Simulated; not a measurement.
# Sr4Cd2Sn2, a composed functional: a self-consistent calculation at fixed positions

Program: an electronic-structure code (development build), plane waves with its own PAW datasets. The cell is a known structure type with other elements put in, at an estimated volume. It was generated, and needn't be a real material.

## Input

Lengths are in Å, energies in eV and positions fractional. Keys for the starting density, mixing and convergence are left out.

```yaml
crystal:
  lattice:
    - [5.361326, 0.0, 0.0]
    - [-2.680663, 4.643048, 0.0]
    - [0.0, 0.0, 10.8634]
  atoms:
    - { symbol: Sr, position: [0.3333, 0.6667, 0.4184] }
    - { symbol: Sr, position: [0.6666, 0.3333, 0.9184] }
    - { symbol: Sr, position: [0.3333, 0.6667, 0.0816] }
    - { symbol: Sr, position: [0.6667, 0.3334, 0.5816] }
    - { symbol: Cd, position: [0.0, 0.0, 0.25] }
    - { symbol: Cd, position: [0.0, 0.0, 0.75] }
    - { symbol: Sn, position: [0.3333, 0.6667, 0.75] }
    - { symbol: Sn, position: [0.6666, 0.3333, 0.25] }
kpoints:
  mp_grid: { grid: [4, 4, 2], shift: [0.0, 0.0, 0.5] }
magnetization:
  spin_polarized: false
scf:
  occupations: { method: fermi_dirac, width: 0.0222 }
  lower_state_search: "off"
hamiltonian:
  pseudopotentials: { kind: paw }
  xc:
    exchange: { pbe: { weight: 1.0, kappa: 0.647, mu: 0.2075 } }
    correlation: lda
basis:
  ecutwfc: 420
```

## Result

- Free energy: -43038.1292 eV per cell, -5379.7661 eV per atom (its zero depends on the PAW datasets)
- Energy extrapolated to zero smearing: -43038.1178 eV per cell
- Valence electrons: 108
- k-points at the start of the run: 16
- Spin: not polarised

Electrons near each atom are the smooth valence density's integral over a sphere (radii in Å: Sr 1.40, Cd 1.40, Sn 1.40). The spheres may overlap, only waves up to 11 Å⁻¹ are summed, and the values aren't ionic charges.

| Atom | Electrons |
|---|---|
| Sr 1 | 8.06 |
| Sr 2 | 8.06 |
| Sr 3 | 8.06 |
| Sr 4 | 8.06 |
| Cd 5 | 18.73 |
| Cd 6 | 18.73 |
| Sn 7 | 12.29 |
| Sn 8 | 12.29 |

Long-wave Fourier components of the smooth valence density, as its integral over the cell times exp(-iG·r), in electrons:

| h k l | d, Å | Re | Im |
|---|---|---|---|
| 0 0 2 | 5.432 | -43.0 | 0.00 |
| 0 1 0 | 4.643 | 9.04 | 0.00 |
| 1 0 0 | 4.643 | 9.03 | -0.01 |
| 1 -1 0 | 4.643 | 9.03 | -0.01 |
| 0 1 1 | 4.269 | -7.38 | 0.00 |
| 0 1 -1 | 4.269 | 7.39 | 0.00 |
| 1 0 1 | 4.269 | 7.38 | 0.00 |
| 1 0 -1 | 4.269 | -7.38 | -0.01 |
| 1 -1 1 | 4.269 | -7.38 | 0.00 |
| 1 -1 -1 | 4.269 | 7.38 | 0.00 |
| 0 1 2 | 3.529 | -26.0 | 0.00 |
| 0 1 -2 | 3.529 | -26.0 | 0.00 |
| 1 0 2 | 3.529 | -26.0 | 0.00 |
| 1 0 -2 | 3.529 | -26.0 | 0.00 |

This state isn't known to be the ground state.
